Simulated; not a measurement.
# Ru2F6, r2SCAN: a self-consistent calculation at fixed positions

Program: an electronic-structure code (development build), plane waves with its own PAW datasets. The cell is a known structure type with other elements put in, at an estimated volume. It was generated, and needn't be a real material.

## Input

Lengths are in Å, energies in eV and positions fractional. Keys for the starting density, mixing and convergence are left out.

```yaml
crystal:
  lattice:
    - [0.0, 4.01417815, 4.01417815]
    - [4.01417815, 0.0, 4.01417815]
    - [4.01417815, 4.01417815, 0.0]
  atoms:
    - { symbol: Ru, position: [0.0, 0.0, 0.0], spin: 5.0 }
    - { symbol: Ru, position: [0.5, 0.5, 0.5], spin: -5.0 }
    - { symbol: F, position: [0.75, 0.25, 0.25] }
    - { symbol: F, position: [0.25, 0.75, 0.75] }
    - { symbol: F, position: [0.25, 0.75, 0.25] }
    - { symbol: F, position: [0.75, 0.25, 0.75] }
    - { symbol: F, position: [0.25, 0.25, 0.75] }
    - { symbol: F, position: [0.75, 0.75, 0.25] }
kpoints:
  mp_grid: { grid: [4, 4, 4], shift: [0.0, 0.0, 0.0] }
magnetization:
  spin_polarized: true
scf:
  occupations: { method: fermi_dirac }
hamiltonian:
  pseudopotentials: { kind: paw }
  xc: r2scan
basis:
  ecutwfc: 500
```

## Result

- Free energy: -16636.3112 eV per cell, -2079.5389 eV per atom (its zero depends on the PAW datasets)
- Energy extrapolated to zero smearing: -16636.2269 eV per cell
- Valence electrons: 74
- k-points at the start of the run: 8
- Spin: collinear
- Total spin moment of the cell: about -2.3 μB

Electrons near each atom are the smooth valence density's integral over a sphere (radii in Å: Ru 1.40, F 0.96). The spheres may overlap, only waves up to 11 Å⁻¹ are summed, and the values aren't ionic charges. The spin moments are the program's own, from other spheres that don't overlap.

| Atom | Electrons | Spin moment, μB |
|---|---|---|
| Ru 1 | 15.16 | -0.74 |
| Ru 2 | 15.16 | -0.74 |
| F 3 | 6.75 | -0.06 |
| F 4 | 6.75 | -0.06 |
| F 5 | 6.75 | -0.06 |
| F 6 | 6.75 | -0.06 |
| F 7 | 6.75 | -0.06 |
| F 8 | 6.75 | -0.06 |

Long-wave Fourier components of the smooth valence density, as its integral over the cell times exp(-iG·r), in electrons:

| h k l | d, Å | Re | Im |
|---|---|---|---|
| 0 1 1 | 4.014 | 35.2 | 0.00 |
| 1 0 1 | 4.014 | 35.2 | 0.00 |
| 1 1 0 | 4.014 | 35.2 | 0.00 |
| 0 1 -1 | 2.838 | 7.36 | 0.00 |
| 1 0 -1 | 2.838 | 7.36 | 0.00 |
| 1 1 2 | 2.838 | 7.36 | 0.00 |
| 1 2 1 | 2.838 | 7.36 | 0.00 |
| 1 -1 0 | 2.838 | 7.36 | 0.00 |
| 2 1 1 | 2.838 | 7.36 | 0.00 |
| 0 0 2 | 2.318 | -13.0 | 0.00 |
| 0 2 0 | 2.318 | -13.0 | 0.00 |
| 2 0 0 | 2.318 | -13.0 | 0.00 |
| 2 2 2 | 2.318 | -13.0 | 0.00 |
| 0 2 2 | 2.007 | 35.6 | 0.00 |

This state isn't known to be the ground state.
